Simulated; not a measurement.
# SmHg, a composed functional: a self-consistent calculation at fixed positions

Program: an electronic-structure code (development build), plane waves with its own PAW datasets. The cell is a known structure type with other elements put in, at an estimated volume. It was generated, and needn't be a real material.

## Input

Lengths are in Å, energies in eV and positions fractional. Keys for the starting density, mixing and convergence are left out.

```yaml
crystal:
  lattice:
    - [3.796061, 0.0, 0.0]
    - [0.0, 3.796061, 0.0]
    - [0.0, 0.0, 3.796061]
  atoms:
    - { symbol: Sm, position: [0.5, 0.5, 0.5] }
    - { symbol: Hg, position: [0.0, 0.0, 0.0] }
kpoints:
  mp_grid: { grid: [5, 5, 5], shift: [0.0, 0.0, 0.0] }
magnetization:
  spin_polarized: false
scf:
  occupations: { method: fermi_dirac }
  lower_state_search: standard
hamiltonian:
  pseudopotentials: { kind: paw }
  xc: { exchange: r2scan, correlation: pbe }
basis:
  ecutwfc: 500
```

## Result

- Free energy: -22079.3318 eV per cell, -11039.6659 eV per atom (its zero depends on the PAW datasets)
- Energy extrapolated to zero smearing: -22079.2663 eV per cell
- Valence electrons: 36
- k-points at the start of the run: 63 (the crystal's symmetry wasn't imposed)
- Spin: not polarised

Electrons near each atom are the smooth valence density's integral over a sphere (radii in Å: Sm 1.40, Hg 1.40). The spheres may overlap, only waves up to 11 Å⁻¹ are summed, and the values aren't ionic charges.

| Atom | Electrons |
|---|---|
| Sm 1 | 13.68 |
| Hg 2 | 18.68 |

Long-wave Fourier components of the smooth valence density, as its integral over the cell times exp(-iG·r), in electrons:

| h k l | d, Å | Re | Im |
|---|---|---|---|
| 0 0 1 | 3.796 | 4.27 | 0.00 |
| 0 1 0 | 3.796 | 4.27 | 0.00 |
| 1 0 0 | 3.796 | 4.27 | 0.00 |
| 0 1 1 | 2.684 | 19.0 | 0.00 |
| 0 1 -1 | 2.684 | 19.0 | 0.00 |
| 1 0 1 | 2.684 | 19.0 | 0.00 |
| 1 0 -1 | 2.684 | 19.0 | 0.00 |
| 1 1 0 | 2.684 | 19.0 | 0.00 |
| 1 -1 0 | 2.684 | 19.0 | 0.00 |
| 1 1 1 | 2.192 | 2.68 | 0.00 |
| 1 1 -1 | 2.192 | 2.71 | 0.00 |
| 1 -1 1 | 2.192 | 2.71 | 0.00 |
| 1 -1 -1 | 2.192 | 2.71 | 0.00 |
| 0 0 2 | 1.898 | 11.8 | 0.00 |

This state isn't known to be the ground state.
